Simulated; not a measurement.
# Zr8S8Ge8, BLYP: a self-consistent calculation at fixed positions

Program: an electronic-structure code (development build), plane waves with its own PAW datasets. The cell is strained, with displaced atoms. It was generated, and needn't be a real material.

## Input

Lengths are in Å, energies in eV and positions fractional. Keys for the starting density, mixing and convergence are left out.

```yaml
crystal:
  lattice:
    - [7.153014, 3.65169, 0.073342]
    - [0.021032, 7.261316, 0.038514]
    - [3.631054, 0.053104, 8.013594]
  atoms:
    - { symbol: Zr, position: [0.382707, 0.040329, 0.261079] }
    - { symbol: Zr, position: [0.354818, 0.558169, 0.30568] }
    - { symbol: Zr, position: [0.872152, 0.322737, 0.276658] }
    - { symbol: Zr, position: [0.880127, 0.810683, 0.279661] }
    - { symbol: Zr, position: [0.395841, 0.304425, 0.716048] }
    - { symbol: Zr, position: [0.390017, 0.810117, 0.715966] }
    - { symbol: Zr, position: [0.878546, 0.073361, 0.744154] }
    - { symbol: Zr, position: [0.90889, 0.529265, 0.703007] }
    - { symbol: S, position: [0.176398, 0.134113, 0.621432] }
    - { symbol: S, position: [0.198066, 0.672998, 0.606959] }
    - { symbol: S, position: [0.673635, 0.420674, 0.627863] }
    - { symbol: S, position: [0.660868, 0.918979, 0.634588] }
    - { symbol: S, position: [0.060226, 0.469217, 0.359611] }
    - { symbol: S, position: [0.045613, 0.992536, 0.385704] }
    - { symbol: S, position: [0.553425, 0.211734, 0.381465] }
    - { symbol: S, position: [0.552906, 0.731079, 0.381945] }
    - { symbol: Ge, position: [0.988049, 0.00405, 0.000298] }
    - { symbol: Ge, position: [0.013557, 0.486986, 0.010767] }
    - { symbol: Ge, position: [0.510017, 0.216552, 0.978819] }
    - { symbol: Ge, position: [0.479628, 0.752368, 0.997746] }
    - { symbol: Ge, position: [0.284185, 0.103423, 0.999553] }
    - { symbol: Ge, position: [0.263851, 0.602719, 0.991066] }
    - { symbol: Ge, position: [0.761932, 0.35146, 0.989076] }
    - { symbol: Ge, position: [0.76098, 0.886604, 0.982363] }
kpoints:
  mp_grid: { grid: [3, 3, 3], shift: [0.0, 0.0, 0.5] }
magnetization:
  spin_polarized: false
scf:
  occupations: { method: fermi_dirac }
  lower_state_search: "off"
hamiltonian:
  pseudopotentials: { kind: paw }
  xc: blyp
basis:
  ecutwfc: 420
```

## Result

- Free energy: -75285.9993 eV per cell, -3136.9166 eV per atom (its zero depends on the PAW datasets)
- Energy extrapolated to zero smearing: -75285.9188 eV per cell
- Valence electrons: 256
- k-points at the start of the run: 14
- Spin: not polarised

Electrons near each atom are the smooth valence density's integral over a sphere (radii in Å: Zr 1.40, S 1.32, Ge 1.40). The spheres may overlap, only waves up to 11 Å⁻¹ are summed, and the values aren't ionic charges.

| Atom | Electrons |
|---|---|
| Zr 1 | 10.14 |
| Zr 2 | 10.12 |
| Zr 3 | 10.10 |
| Zr 4 | 10.07 |
| Zr 5 | 10.11 |
| Zr 6 | 10.18 |
| Zr 7 | 10.39 |
| Zr 8 | 9.99 |
| S 9 | 5.61 |
| S 10 | 5.60 |
| S 11 | 5.57 |
| S 12 | 5.57 |
| S 13 | 5.63 |
| S 14 | 5.52 |
| S 15 | 5.54 |
| S 16 | 5.57 |
| Ge 17 | 13.38 |
| Ge 18 | 13.25 |
| Ge 19 | 13.60 |
| Ge 20 | 13.32 |
| Ge 21 | 13.53 |
| Ge 22 | 13.32 |
| Ge 23 | 13.33 |
| Ge 24 | 13.39 |

Long-wave Fourier components of the smooth valence density, as its integral over the cell times exp(-iG·r), in electrons:

| h k l | d, Å | Re | Im |
|---|---|---|---|
| 0 0 1 | 7.986 | 58.2 | 4.21 |
| 1 0 1 | 6.556 | -2.61 | -3.39 |
| 1 0 0 | 6.484 | -2.38 | -1.89 |
| 1 1 0 | 6.338 | 0.89 | 1.70 |
| 0 1 0 | 6.333 | 5.76 | -4.28 |
| 1 1 1 | 5.581 | -1.48 | 7.91 |
| 0 1 -1 | 5.515 | 4.28 | -6.63 |
| 0 1 1 | 4.548 | 10.9 | -2.69 |
| 1 0 2 | 4.299 | -6.50 | -5.37 |
| 1 0 -1 | 4.238 | 1.75 | 5.56 |
| 0 0 2 | 3.993 | 32.5 | 7.13 |
| 2 1 1 | 3.970 | 2.59 | 9.29 |
| 1 -1 1 | 3.944 | -6.72 | 4.00 |
| 1 1 2 | 3.761 | -6.20 | 9.92 |

This state isn't known to be the ground state.
